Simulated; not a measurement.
# Ba4Re2O12Cu2, PBE +U: a self-consistent calculation at fixed positions

Program: an electronic-structure code (development build), plane waves with its own PAW datasets. The cell is a known structure type with other elements put in, at an estimated volume. It was generated, and needn't be a real material.

## Input

Lengths are in Å, energies in eV and positions fractional. Keys for the starting density, mixing and convergence are left out.

```yaml
crystal:
  lattice:
    - [4.05658927, 8.11317853, 4.05658927]
    - [4.05658927, 0.0, 4.05658927]
    - [-4.05658927, 0.0, 4.05658927]
  atoms:
    - { symbol: Ba, position: [0.25, 0.25, 0.0] }
    - { symbol: Ba, position: [0.75, 0.25, 0.5] }
    - { symbol: Ba, position: [0.25, 0.75, 0.5] }
    - { symbol: Ba, position: [0.75, 0.75, 0.0] }
    - { symbol: Re, position: [0.0, 0.0, 0.0], spin: 2.0 }
    - { symbol: Re, position: [0.5, 0.0, 0.5], spin: 2.0 }
    - { symbol: O, position: [0.0, 0.2425, 0.7575] }
    - { symbol: O, position: [0.5, 0.2425, 0.2575] }
    - { symbol: O, position: [0.2425, 0.7575, 0.0] }
    - { symbol: O, position: [0.7425, 0.7575, 0.5] }
    - { symbol: O, position: [0.0, 0.7575, 0.2425] }
    - { symbol: O, position: [0.5, 0.7575, 0.7425] }
    - { symbol: O, position: [0.2575, 0.2425, 0.5] }
    - { symbol: O, position: [0.7575, 0.2425, 0.0] }
    - { symbol: O, position: [0.0, 0.2425, 0.2425] }
    - { symbol: O, position: [0.5, 0.2425, 0.7425] }
    - { symbol: O, position: [0.0, 0.7575, 0.7575] }
    - { symbol: O, position: [0.5, 0.7575, 0.2575] }
    - { symbol: Cu, position: [0.0, 0.5, 0.5], spin: 1.0 }
    - { symbol: Cu, position: [0.5, 0.5, 0.0], spin: -1.0 }
kpoints:
  mp_grid: { grid: [3, 4, 3], shift: [0.5, 0.0, 0.5] }
magnetization:
  spin_polarized: true
scf:
  occupations: { method: fermi_dirac }
hamiltonian:
  pseudopotentials: { kind: paw }
  xc: pbe
  hubbard:
    projectors: all-electron-ortho-atomic
    sites:
      - { species: Cu, l: d, u: 7.12, j: 0.68 }
      - { species: Re, l: d, u: 4.69, j: 0.61 }
basis:
  ecutwfc: 420
```

## Result

- Free energy: -65591.4708 eV per cell, -3279.5735 eV per atom (its zero depends on the PAW datasets)
- Energy extrapolated to zero smearing: -65591.4186 eV per cell
- Valence electrons: 180
- k-points at the start of the run: 14
- Spin: collinear, with every site's spin moment under 0.01 μB

Electrons near each atom are the smooth valence density's integral over a sphere (radii in Å: Ba 1.40, Re 1.40, O 0.95, Cu 1.40). The spheres may overlap, only waves up to 11 Å⁻¹ are summed, and the values aren't ionic charges.

| Atom | Electrons |
|---|---|
| Ba 1 | 7.42 |
| Ba 2 | 7.42 |
| Ba 3 | 7.42 |
| Ba 4 | 7.42 |
| Re 5 | 14.27 |
| Re 6 | 14.27 |
| O 7 | 5.68 |
| O 8 | 5.68 |
| O 9 | 5.68 |
| O 10 | 5.68 |
| O 11 | 5.68 |
| O 12 | 5.68 |
| O 13 | 5.68 |
| O 14 | 5.68 |
| O 15 | 5.68 |
| O 16 | 5.68 |
| O 17 | 5.68 |
| O 18 | 5.68 |
| Cu 19 | 18.86 |
| Cu 20 | 18.86 |

Long-wave Fourier components of the smooth valence density, as its integral over the cell times exp(-iG·r), in electrons:

| h k l | d, Å | Re | Im |
|---|---|---|---|
| 0 1 0 | 4.684 | -8.39 | 0.00 |
| 1 0 1 | 4.684 | -8.39 | 0.00 |
| 1 0 -1 | 4.684 | -8.39 | 0.00 |
| 2 1 0 | 4.684 | -8.39 | 0.00 |
| 1 1 1 | 4.057 | 52.4 | 0.00 |
| 1 1 -1 | 4.057 | 52.4 | 0.00 |
| 2 0 0 | 4.057 | 52.4 | 0.00 |
| 0 0 2 | 2.868 | 39.1 | 0.00 |
| 2 2 0 | 2.868 | 39.1 | 0.00 |
| 3 1 1 | 2.868 | 39.1 | 0.00 |
| 1 -1 1 | 2.868 | 39.1 | 0.00 |
| 1 -1 -1 | 2.868 | 39.1 | 0.00 |
| 3 1 -1 | 2.868 | 39.1 | 0.00 |
| 0 1 2 | 2.446 | -14.7 | 0.00 |

This state isn't known to be the ground state.
